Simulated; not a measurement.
# Ni4Ta2O6, PBE +U: a self-consistent calculation at fixed positions

Program: an electronic-structure code (development build), plane waves with its own PAW datasets. The cell is a known structure type with other elements put in, at an estimated volume. It was generated, and needn't be a real material.

## Input

Lengths are in Å, energies in eV and positions fractional. Keys for the starting density, mixing and convergence are left out.

```yaml
crystal:
  lattice:
    - [2.62849856, 4.55269149, 3.53496236]
    - [-2.62849856, 4.55269149, 0.0]
    - [2.62849856, 4.55269149, -3.53496236]
  atoms:
    - { symbol: Ni, position: [0.41665, 0.3334, 0.91665] }
    - { symbol: Ni, position: [0.91665, 0.3334, 0.41665] }
    - { symbol: Ni, position: [0.0833, 0.6667, 0.5833] }
    - { symbol: Ni, position: [0.5833, 0.6667, 0.0833] }
    - { symbol: Ta, position: [0.0, 0.0, 0.0] }
    - { symbol: Ta, position: [0.5, 0.0, 0.5] }
    - { symbol: O, position: [0.25, 0.5, 0.25] }
    - { symbol: O, position: [0.75, 0.5, 0.75] }
    - { symbol: O, position: [0.25, 0.0, 0.25] }
    - { symbol: O, position: [0.75, 0.0, 0.75] }
    - { symbol: O, position: [0.0, 0.5, 0.0] }
    - { symbol: O, position: [0.5, 0.5, 0.5] }
kpoints:
  mp_grid: { grid: [3, 4, 3], shift: [0.5, 0.5, 0.5] }
magnetization:
  spin_polarized: true
scf:
  occupations: { method: fermi_dirac }
hamiltonian:
  pseudopotentials: { kind: paw }
  xc: pbe
  hubbard:
    projectors: all-electron-ortho-atomic
    sites: [{ species: Ni, l: d, u_eff: 1.91 }]
basis:
  ecutwfc: 420
```

## Result

- Free energy: -46608.8355 eV per cell, -3884.0696 eV per atom (its zero depends on the PAW datasets)
- Energy extrapolated to zero smearing: -46608.6897 eV per cell
- Valence electrons: 134
- k-points at the start of the run: 18 (the crystal's symmetry wasn't imposed)
- Spin: collinear
- Total spin moment of the cell: about 2.0 μB

Electrons near each atom are the smooth valence density's integral over a sphere (radii in Å: Ni 1.38, Ta 1.40, O 0.95). The spheres may overlap, only waves up to 11 Å⁻¹ are summed, and the values aren't ionic charges. The spin moments are the program's own, from other spheres that don't overlap.

| Atom | Electrons | Spin moment, μB |
|---|---|---|
| Ni 1 | 16.97 | 1.31 |
| Ni 2 | 16.97 | -1.26 |
| Ni 3 | 16.97 | -1.26 |
| Ni 4 | 16.97 | 1.31 |
| Ta 5 | 10.38 | 0.58 |
| Ta 6 | 10.38 | 0.58 |
| O 7 | 5.45 | 0.00 |
| O 8 | 5.45 | 0.00 |
| O 9 | 5.46 | 0.00 |
| O 10 | 5.46 | 0.00 |
| O 11 | 5.44 | 0.00 |
| O 12 | 5.44 | 0.00 |

Long-wave Fourier components of the smooth valence density, as its integral over the cell times exp(-iG·r), in electrons:

| h k l | d, Å | Re | Im |
|---|---|---|---|
| 0 1 0 | 4.553 | -23.6 | 0.01 |
| 1 0 1 | 4.553 | -23.6 | -0.01 |
| 1 1 1 | 4.553 | -23.6 | 0.00 |
| 1 0 -1 | 3.535 | -14.1 | 0.00 |
| 0 0 2 | 2.792 | 29.1 | 0.01 |
| 1 1 -1 | 2.792 | 29.1 | -0.01 |
| 1 -1 -1 | 2.792 | 29.1 | 0.01 |
| 2 0 0 | 2.792 | 29.1 | 0.01 |
| 0 1 2 | 2.792 | 29.1 | 0.00 |
| 2 1 0 | 2.792 | 29.1 | 0.00 |
| 1 0 2 | 2.789 | 0.03 | 0.00 |
| 2 0 1 | 2.789 | -0.03 | 0.00 |
| 1 -1 1 | 2.628 | 53.4 | 0.03 |
| 1 2 1 | 2.628 | 53.6 | -0.02 |

This state isn't known to be the ground state.
